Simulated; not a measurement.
# NdC2Ni2, a composed functional: a self-consistent calculation at fixed positions

Program: an electronic-structure code (development build), plane waves with its own PAW datasets. The cell is a known structure type with other elements put in, at an estimated volume. It was generated, and needn't be a real material.

## Input

Lengths are in Å, energies in eV and positions fractional. Keys for the starting density, mixing and convergence are left out.

```yaml
crystal:
  lattice:
    - [0.0, 3.592737, 0.0]
    - [3.592737, 0.0, 0.0]
    - [1.796369, 1.796369, -4.311376]
  atoms:
    - { symbol: Nd, position: [0.0, 0.0, 0.0] }
    - { symbol: C, position: [0.375, 0.375, 0.25] }
    - { symbol: C, position: [0.625, 0.625, 0.75] }
    - { symbol: Ni, position: [0.75, 0.25, 0.5] }
    - { symbol: Ni, position: [0.25, 0.75, 0.5] }
kpoints:
  mp_grid: { grid: [3, 3, 3], shift: [0, 0, 0] }
magnetization:
  spin_polarized: false
scf:
  occupations: { method: fermi_dirac }
hamiltonian:
  pseudopotentials: { kind: paw }
  xc:
    exchange: pbe
    correlation: pbe
    exx: { coeff: 0.132, omega: 0.252 }
basis:
  ecutwfc: 420
```

## Result

The hybrid ran on the mesh above. Its free energy and density were then corrected to a 5×5×4 mesh, by adding the change that a PBE run showed between the two meshes.

- Free energy: -19507.2565 eV per cell, -3901.4513 eV per atom (its zero depends on the PAW datasets)
- Valence electrons: 58
- Spin: not polarised

Electrons near each atom are the smooth valence density's integral over a sphere (radii in Å: Nd 1.40, C 1.06, Ni 1.38). The spheres may overlap, only waves up to 11 Å⁻¹ are summed, and the values aren't ionic charges.

| Atom | Electrons |
|---|---|
| Nd 1 | 11.65 |
| C 2 | 3.62 |
| C 3 | 3.62 |
| Ni 4 | 18.36 |
| Ni 5 | 18.36 |

Long-wave Fourier components of the smooth valence density, as its integral over the cell times exp(-iG·r), in electrons:

| h k l | d, Å | Re | Im |
|---|---|---|---|
| 0 0 1 | 4.311 | -21.8 | 0.00 |
| 0 1 1 | 3.316 | 3.73 | 0.00 |
| 1 0 1 | 3.316 | 3.74 | 0.00 |
| 0 1 0 | 3.316 | 3.73 | 0.00 |
| 1 0 0 | 3.316 | 3.74 | 0.00 |
| 1 1 1 | 2.540 | -16.2 | 0.00 |
| 1 -1 0 | 2.540 | -16.2 | 0.00 |
| 0 1 2 | 2.244 | 6.11 | 0.00 |
| 1 0 2 | 2.244 | 6.13 | 0.00 |
| 0 1 -1 | 2.244 | 6.11 | 0.00 |
| 1 0 -1 | 2.244 | 6.13 | 0.00 |
| 1 1 2 | 2.189 | 26.3 | 0.00 |
| 1 -1 1 | 2.189 | 26.3 | 0.00 |
| 1 -1 -1 | 2.189 | 26.3 | 0.00 |

A later search on this cell and these settings reached a lower state, so the state above isn't the ground state.
